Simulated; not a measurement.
# Nd4Cu4O4S4, LDA: a self-consistent calculation at fixed positions

Program: an electronic-structure code (development build), plane waves with its own PAW datasets. The cell is a slab in vacuum. It was generated, and needn't be a real material.

## Input

Lengths are in Å, energies in eV and positions fractional. Keys for the starting density, mixing and convergence are left out.

```yaml
crystal:
  lattice:
    - [3.897805, 0.0, 0.0]
    - [0.01107, -8.361255, 0.0]
    - [0.0, 0.0, 23.08628982]
  atoms:
    - { symbol: Nd, position: [0.19515, 0.185461, 0.36949786] }
    - { symbol: Nd, position: [0.225401, 0.156385, 0.54695347] }
    - { symbol: Nd, position: [0.784328, 0.852437, 0.4576118] }
    - { symbol: Nd, position: [0.737416, 0.85579, 0.62230461] }
    - { symbol: Cu, position: [0.232377, 0.483442, 0.46209016] }
    - { symbol: Cu, position: [0.215022, 0.52123, 0.61987089] }
    - { symbol: Cu, position: [0.720557, 0.473398, 0.37397486] }
    - { symbol: Cu, position: [0.746623, 0.480076, 0.5479965] }
    - { symbol: O, position: [0.226186, 0.011898, 0.45258817] }
    - { symbol: O, position: [0.199724, 0.022716, 0.63181611] }
    - { symbol: O, position: [0.759055, 0.003249, 0.37224599] }
    - { symbol: O, position: [0.702364, 0.978359, 0.53829622] }
    - { symbol: S, position: [0.277046, 0.643564, 0.36818389] }
    - { symbol: S, position: [0.328519, 0.668127, 0.54318065] }
    - { symbol: S, position: [0.686552, 0.337648, 0.45629172] }
    - { symbol: S, position: [0.750874, 0.35659, 0.62538616] }
kpoints:
  mp_grid: { grid: [5, 2, 1], shift: [0.5, 0.5, 0.0] }
magnetization:
  spin_polarized: false
scf:
  occupations: { method: fermi_dirac, width: 0.0198 }
  lower_state_search: "off"
hamiltonian:
  pseudopotentials: { kind: paw }
  xc: lda
efield:
  axis: 3
  dipole_correction: true
  amplitude: -0.236
basis:
  ecutwfc: 420
```

## Result

- Free energy: -60504.9737 eV per cell, -3781.5609 eV per atom (its zero depends on the PAW datasets)
- Energy extrapolated to zero smearing: -60504.8594 eV per cell
- Valence electrons: 180
- k-points at the start of the run: 5
- Spin: not polarised

Electrons near each atom are the smooth valence density's integral over a sphere (radii in Å: Nd 1.40, Cu 1.40, O 0.95, S 1.32). The spheres may overlap, only waves up to 11 Å⁻¹ are summed, and the values aren't ionic charges.

| Atom | Electrons |
|---|---|
| Nd 1 | 11.50 |
| Nd 2 | 11.51 |
| Nd 3 | 11.64 |
| Nd 4 | 11.60 |
| Cu 5 | 18.75 |
| Cu 6 | 18.74 |
| Cu 7 | 18.67 |
| Cu 8 | 19.03 |
| O 9 | 5.61 |
| O 10 | 5.57 |
| O 11 | 5.52 |
| O 12 | 5.69 |
| S 13 | 5.20 |
| S 14 | 5.47 |
| S 15 | 5.54 |
| S 16 | 5.46 |

Long-wave Fourier components of the smooth valence density, as the integral over the cell of the density times exp(-iG·r), in electrons:

| h k l | d, Å | Re | Im |
|---|---|---|---|
| 0 0 1 | 23.086 | -149 | 0.17 |
| 0 0 2 | 11.543 | 73.2 | -2.04 |
| 0 1 0 | 8.361 | -34.5 | -7.25 |
| 0 1 1 | 7.862 | 20.2 | 6.66 |
| 0 1 -1 | 7.862 | 37.6 | 4.76 |
| 0 0 3 | 7.695 | 2.87 | 5.21 |
| 0 1 2 | 6.771 | -4.00 | -2.22 |
| 0 1 -2 | 6.771 | -25.8 | -2.06 |
| 0 0 4 | 5.772 | -42.1 | -7.12 |
| 0 1 3 | 5.662 | -4.98 | -3.68 |
| 0 1 -3 | 5.662 | 4.05 | 1.57 |
| 0 1 4 | 4.750 | 3.37 | 7.26 |
| 0 1 -4 | 4.750 | 17.0 | -3.13 |
| 0 0 5 | 4.617 | 35.4 | 5.36 |

This state isn't known to be the ground state. Spin polarisation was switched off, and a magnetic state may lie much lower.
